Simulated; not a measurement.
# Sm8Mn4, r2SCAN: a self-consistent calculation at fixed positions

Program: an electronic-structure code (development build), plane waves with its own PAW datasets. The cell is a known structure type with other elements put in, at an estimated volume. It was generated, and needn't be a real material.

## Input

Lengths are in Å, energies in eV and positions fractional. Keys for the starting density, mixing and convergence are left out.

```yaml
crystal:
  lattice:
    - [0.0, 0.0, 5.87094351]
    - [3.69080112, -3.69080112, 2.93547175]
    - [7.38160225, 7.38160225, -5.87094351]
  atoms:
    - { symbol: Sm, position: [0.6594, 0.5, 0.4094], spin: 5.0 }
    - { symbol: Sm, position: [0.6594, 0.5, 0.9094], spin: -5.0 }
    - { symbol: Sm, position: [0.1594, 0.1812, 0.25], spin: 5.0 }
    - { symbol: Sm, position: [0.1594, 0.1812, 0.75], spin: -5.0 }
    - { symbol: Sm, position: [0.3406, 0.5, 0.0906], spin: 5.0 }
    - { symbol: Sm, position: [0.3406, 0.5, 0.5906], spin: -5.0 }
    - { symbol: Sm, position: [0.8406, 0.8188, 0.25], spin: 5.0 }
    - { symbol: Sm, position: [0.8406, 0.8188, 0.75], spin: -5.0 }
    - { symbol: Mn, position: [0.25, 0.0, 0.0], spin: 4.5 }
    - { symbol: Mn, position: [0.25, 0.0, 0.5], spin: -4.5 }
    - { symbol: Mn, position: [0.75, 0.0, 0.0], spin: 4.5 }
    - { symbol: Mn, position: [0.75, 0.0, 0.5], spin: -4.5 }
kpoints:
  mp_grid: { grid: [4, 4, 2], shift: [0.0, 0.0, 0.0] }
magnetization:
  spin_polarized: true
scf:
  occupations: { method: methfessel_paxton, width: 0.0216 }
hamiltonian:
  pseudopotentials: { kind: paw }
  xc: r2scan
basis:
  ecutwfc: 500
```

## Result

- Free energy: -81680.2889 eV per cell, -6806.6907 eV per atom (its zero depends on the PAW datasets)
- Energy extrapolated to zero smearing: -81680.2887 eV per cell
- Valence electrons: 188
- k-points at the start of the run: 20 (the crystal's symmetry wasn't imposed)
- Spin: collinear
- Total spin moment of the cell: about 39.1 μB

Electrons near each atom are the smooth valence density's integral over a sphere (radii in Å: Sm 1.40, Mn 1.40). The spheres may overlap, only waves up to 11 Å⁻¹ are summed, and the values aren't ionic charges. The spin moments are the program's own, from other spheres that don't overlap.

| Atom | Electrons | Spin moment, μB |
|---|---|---|
| Sm 1 | 13.83 | 6.00 |
| Sm 2 | 13.83 | 6.00 |
| Sm 3 | 13.83 | 6.00 |
| Sm 4 | 13.83 | 6.00 |
| Sm 5 | 13.83 | 6.00 |
| Sm 6 | 13.83 | 6.00 |
| Sm 7 | 13.83 | 6.00 |
| Sm 8 | 13.83 | 6.00 |
| Mn 9 | 14.11 | -3.88 |
| Mn 10 | 14.11 | -3.88 |
| Mn 11 | 14.11 | -3.86 |
| Mn 12 | 14.11 | -3.85 |

Long-wave Fourier components of the smooth valence density, as its integral over the cell times exp(-iG·r), in electrons:

| h k l | d, Å | Re | Im |
|---|---|---|---|
| 0 0 2 | 5.220 | 23.1 | 0.00 |
| 0 1 0 | 5.220 | 23.1 | 0.00 |
| 0 1 2 | 3.691 | 11.4 | 0.00 |
| 0 1 -2 | 3.691 | 11.4 | 0.00 |
| 2 1 -2 | 2.936 | 27.8 | 0.00 |
| 1 0 2 | 2.877 | -51.2 | 0.02 |
| 1 0 -4 | 2.877 | 51.2 | 0.02 |
| 1 1 2 | 2.877 | 51.2 | 0.02 |
| 1 1 -4 | 2.877 | -51.2 | 0.02 |
| 1 -1 0 | 2.877 | 51.2 | 0.02 |
| 1 -1 -2 | 2.877 | -51.2 | 0.02 |
| 1 2 0 | 2.877 | -51.2 | 0.02 |
| 1 2 -2 | 2.877 | 51.2 | 0.02 |
| 0 0 4 | 2.610 | 47.7 | 0.00 |

This state isn't known to be the ground state. An open f shell has many self-consistent states, and a run often ends in a higher one.
